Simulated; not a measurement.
# Ge8Li8, r2SCAN: a self-consistent calculation at fixed positions

Program: an electronic-structure code (development build), plane waves with its own PAW datasets. The cell is strained, with displaced atoms. It was generated, and needn't be a real material.

## Input

Lengths are in Å, energies in eV and positions fractional. Keys for the starting density, mixing and convergence are left out.

```yaml
crystal:
  lattice:
    - [-0.0053, -0.003481, 5.839991]
    - [4.936381, -4.92676, 2.91846]
    - [4.951837, 4.936915, -2.927408]
  atoms:
    - { symbol: Ge, position: [0.546394, 0.150613, 0.035205] }
    - { symbol: Ge, position: [0.271043, 0.442984, 0.168488] }
    - { symbol: Ge, position: [0.158422, 0.325654, 0.464916] }
    - { symbol: Ge, position: [0.003439, 0.043941, 0.32608] }
    - { symbol: Ge, position: [0.436442, 0.878928, 0.931954] }
    - { symbol: Ge, position: [0.801019, 0.592607, 0.878319] }
    - { symbol: Ge, position: [0.832317, 0.679526, 0.536522] }
    - { symbol: Ge, position: [0.984838, 0.937687, 0.690624] }
    - { symbol: Li, position: [0.965642, 0.154427, 0.948805] }
    - { symbol: Li, position: [0.637975, 0.54018, 0.230095] }
    - { symbol: Li, position: [0.701567, 0.287702, 0.543038] }
    - { symbol: Li, position: [0.562618, 0.960788, 0.352116] }
    - { symbol: Li, position: [0.090214, 0.806419, 0.061254] }
    - { symbol: Li, position: [0.36778, 0.46457, 0.798283] }
    - { symbol: Li, position: [0.341515, 0.677466, 0.482906] }
    - { symbol: Li, position: [0.580573, 0.013314, 0.733556] }
kpoints:
  mp_grid: { grid: [4, 3, 3], shift: [0.5, 0.5, 0.0] }
magnetization:
  spin_polarized: false
scf:
  occupations: { method: fermi_dirac, width: 0.0279 }
  lower_state_search: "off"
hamiltonian:
  pseudopotentials: { kind: paw }
  xc: r2scan
basis:
  ecutwfc: 500
```

## Result

- Free energy: -36066.8275 eV per cell, -2254.1767 eV per atom (its zero depends on the PAW datasets)
- Energy extrapolated to zero smearing: -36066.8249 eV per cell
- Valence electrons: 136
- k-points at the start of the run: 18
- Spin: not polarised

Electrons near each atom are the smooth valence density's integral over a sphere (radii in Å: Ge 1.40, Li 1.40). The spheres may overlap, only waves up to 11 Å⁻¹ are summed, and the values aren't ionic charges.

| Atom | Electrons |
|---|---|
| Ge 1 | 13.11 |
| Ge 2 | 12.91 |
| Ge 3 | 12.84 |
| Ge 4 | 12.88 |
| Ge 5 | 13.19 |
| Ge 6 | 12.87 |
| Ge 7 | 12.99 |
| Ge 8 | 13.10 |
| Li 9 | 2.75 |
| Li 10 | 2.82 |
| Li 11 | 2.58 |
| Li 12 | 2.72 |
| Li 13 | 2.78 |
| Li 14 | 2.60 |
| Li 15 | 2.59 |
| Li 16 | 2.99 |

Long-wave Fourier components of the smooth valence density, as the integral over the cell of the density times exp(-iG·r), in electrons:

| h k l | d, Å | Re | Im |
|---|---|---|---|
| 0 0 1 | 6.989 | 3.24 | 1.55 |
| 0 1 0 | 6.975 | 7.66 | 3.20 |
| 1 0 -1 | 5.032 | -14.6 | -2.92 |
| 1 1 -1 | 5.027 | -10.6 | 6.78 |
| 1 1 0 | 5.024 | -16.5 | 7.71 |
| 1 0 0 | 5.022 | 10.9 | 1.20 |
| 0 1 1 | 4.944 | -17.6 | 6.05 |
| 0 1 -1 | 4.930 | 25.6 | -5.42 |
| 1 0 -2 | 3.530 | -7.75 | 2.37 |
| 1 1 -2 | 3.525 | -64.0 | 1.64 |
| 1 -1 -1 | 3.524 | -46.0 | -3.03 |
| 1 1 1 | 3.522 | 7.23 | -3.80 |
| 1 2 0 | 3.521 | 43.1 | -5.78 |
| 1 0 1 | 3.519 | -48.2 | 0.89 |

This state isn't known to be the ground state.
